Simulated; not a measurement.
# Nd4Sm2P4O2, revPBE: a self-consistent calculation at fixed positions

Program: an electronic-structure code (development build), plane waves with its own PAW datasets. The cell is a known structure type with other elements put in, at an estimated volume. It was generated, and needn't be a real material.

## Input

Lengths are in Å, energies in eV and positions fractional. Keys for the starting density, mixing and convergence are left out.

```yaml
crystal:
  lattice:
    - [0.0, 4.273854, 0.0]
    - [7.625963, -2.136927, 0.0]
    - [-1.012239, 2.136927, -7.576121]
  atoms:
    - { symbol: Nd, position: [0.13227, 0.95199, 0.68745] }
    - { symbol: Nd, position: [0.86773, 0.04801, 0.31255] }
    - { symbol: Nd, position: [0.17372, 0.61602, 0.26858] }
    - { symbol: Nd, position: [0.82628, 0.38398, 0.73142] }
    - { symbol: Sm, position: [0.41175, 0.6975, 0.874] }
    - { symbol: Sm, position: [0.58825, 0.3025, 0.126] }
    - { symbol: P, position: [0.1488, 0.2684, 0.9708] }
    - { symbol: P, position: [0.8512, 0.7316, 0.0292] }
    - { symbol: P, position: [0.5492, 0.6454, 0.547] }
    - { symbol: P, position: [0.4508, 0.3546, 0.453] }
    - { symbol: O, position: [0.28, 0.929, 0.369] }
    - { symbol: O, position: [0.72, 0.071, 0.631] }
kpoints:
  mp_grid: { grid: [5, 3, 3], shift: [0.5, 0.0, 0.0] }
magnetization:
  spin_polarized: false
scf:
  occupations: { method: methfessel_paxton, width: 0.2049 }
  lower_state_search: "off"
hamiltonian:
  pseudopotentials: { kind: paw }
  xc: revpbe
basis:
  ecutwfc: 420
```

## Result

- Free energy: -50021.0639 eV per cell, -4168.4220 eV per atom (its zero depends on the PAW datasets)
- Energy extrapolated to zero smearing: -50020.9801 eV per cell
- Valence electrons: 120
- k-points at the start of the run: 23
- Spin: not polarised

Electrons near each atom are the smooth valence density's integral over a sphere (radii in Å: Nd 1.40, Sm 1.40, P 1.39, O 0.95). The spheres may overlap, only waves up to 11 Å⁻¹ are summed, and the values aren't ionic charges.

| Atom | Electrons |
|---|---|
| Nd 1 | 11.56 |
| Nd 2 | 11.56 |
| Nd 3 | 11.60 |
| Nd 4 | 11.60 |
| Sm 5 | 14.25 |
| Sm 6 | 14.25 |
| P 7 | 4.86 |
| P 8 | 4.86 |
| P 9 | 4.75 |
| P 10 | 4.75 |
| O 11 | 5.64 |
| O 12 | 5.64 |

Long-wave Fourier components of the smooth valence density, as its integral over the cell times exp(-iG·r), in electrons:

| h k l | d, Å | Re | Im |
|---|---|---|---|
| 0 0 1 | 7.576 | 0.39 | 0.00 |
| 0 1 0 | 7.559 | -0.08 | 0.00 |
| 0 1 -1 | 5.745 | -9.37 | 0.00 |
| 0 1 1 | 5.028 | -20.5 | 0.00 |
| 1 0 0 | 4.006 | -2.58 | 0.00 |
| 1 -1 1 | 4.006 | -2.58 | 0.00 |
| 1 0 1 | 3.933 | -10.9 | 0.00 |
| 1 -1 0 | 3.933 | -10.9 | 0.00 |
| 0 0 2 | 3.788 | -19.7 | 0.00 |
| 0 2 0 | 3.779 | -1.67 | 0.00 |
| 0 1 -2 | 3.582 | 15.7 | 0.00 |
| 0 2 -1 | 3.576 | -16.1 | 0.00 |
| 1 0 -1 | 3.247 | -5.58 | 0.00 |
| 1 -1 2 | 3.247 | -5.58 | 0.00 |

This state isn't known to be the ground state.
